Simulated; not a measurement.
# TiGe2Nd2, PBE +U with spin-orbit coupling: a self-consistent calculation at fixed positions

Program: an electronic-structure code (development build), plane waves with its own PAW datasets. The cell is a crystal's, with a point defect. It was generated, and needn't be a real material.

## Input

Lengths are in Å, energies in eV and positions fractional. Keys for the starting density, mixing and convergence are left out.

```yaml
crystal:
  lattice:
    - [4.023963, 0.001774, -0.111531]
    - [0.001774, 4.14913, -0.022863]
    - [-0.212642, -0.04359, 7.895103]
  atoms:
    - { symbol: Ti, position: [0.254615, 0.759099, 0.992845], spin: 1, spin_axis: [-0.02692, -0.00552, 0.99962] }
    - { symbol: Ge, position: [0.267435, 0.262708, 0.220023] }
    - { symbol: Ge, position: [0.756642, 0.743878, 0.778239] }
    - { symbol: Nd, position: [0.246276, 0.263474, 0.65392], spin: -3, spin_axis: [-0.02692, -0.00552, 0.99962] }
    - { symbol: Nd, position: [0.756077, 0.753851, 0.3526], spin: 3, spin_axis: [-0.02692, -0.00552, 0.99962] }
kpoints:
  mp_grid: { grid: [5, 4, 3], shift: [0.0, 0.0, 0.0] }
magnetization:
  noncollinear: true
  spin_orbit: true
scf:
  occupations: { method: fermi_dirac }
hamiltonian:
  pseudopotentials: { kind: paw_fr }
  xc: pbe
  hubbard:
    projectors: all-electron-ortho-atomic
    sites:
      - { species: Nd, l: f, u_eff: 3.43 }
      - { species: Ti, l: d, u_eff: 1.0 }
basis:
  ecutwfc: 420
```

## Result

- Free energy: -25766.1495 eV per cell, -5153.2299 eV per atom (its zero depends on the PAW datasets)
- Energy extrapolated to zero smearing: -25766.0764 eV per cell
- Valence electrons: 68
- k-points at the start of the run: 60
- Spin: spinor wavefunctions
- Total spin moment of the cell: about (6.2, -4.5, 2.2) μB

Electrons near each atom are the smooth valence density's integral over a sphere (radii in Å: Ti 1.40, Ge 1.40, Nd 1.40). The spheres may overlap, only waves up to 11 Å⁻¹ are summed, and the values aren't ionic charges. The spin moments are the program's own, under a smooth weight round each atom that overlaps its neighbours', so an atom can show some of a neighbour's spin and they needn't add up to the total.

| Atom | Electrons | Spin moment (x, y, z), μB |
|---|---|---|
| Ti 1 | 10.70 | 0.59, -0.43, 0.21 |
| Ge 2 | 12.96 | -0.04, 0.03, -0.01 |
| Ge 3 | 13.06 | -0.04, 0.03, -0.01 |
| Nd 4 | 11.51 | 2.24, -1.65, 0.80 |
| Nd 5 | 11.50 | 2.26, -1.61, 0.80 |

Eigenvalues of the Hubbard occupation matrices (spin and orbital together):

- Ti 1 3d: 0.12 0.12 0.14 0.18 0.21 0.21 0.25 0.44 0.50 0.52
- Nd 4 4f: 0.00 0.00 0.00 0.00 0.01 0.01 0.01 0.01 0.02 0.02 0.04 0.99 1.00 1.00
- Nd 5 4f: 0.00 0.00 0.00 0.00 0.01 0.01 0.01 0.01 0.02 0.02 0.04 0.99 1.00 1.00

Long-wave Fourier components of the smooth valence density, as its integral over the cell times exp(-iG·r), in electrons:

| h k l | d, Å | Re | Im |
|---|---|---|---|
| 0 0 1 | 7.886 | 1.45 | 0.82 |
| 0 1 0 | 4.149 | -1.40 | 8.94 |
| 1 0 0 | 4.019 | -0.48 | -8.66 |
| 0 0 2 | 3.943 | -17.7 | 0.79 |
| 0 1 -1 | 3.688 | 9.03 | 8.19 |
| 1 0 -1 | 3.663 | 7.06 | -10.2 |
| 0 1 1 | 3.655 | -8.01 | 7.60 |
| 1 0 1 | 3.505 | -8.45 | -6.89 |
| 1 0 -2 | 2.895 | 18.2 | -7.15 |
| 1 1 0 | 2.888 | -24.0 | 1.97 |
| 1 -1 0 | 2.886 | 24.1 | -0.66 |
| 0 1 -2 | 2.874 | 20.6 | 6.39 |
| 0 1 2 | 2.843 | -17.2 | 7.93 |
| 1 1 -1 | 2.753 | 8.56 | -0.64 |

This state isn't known to be the ground state. An open f shell has many self-consistent states, and a run often ends in a higher one.
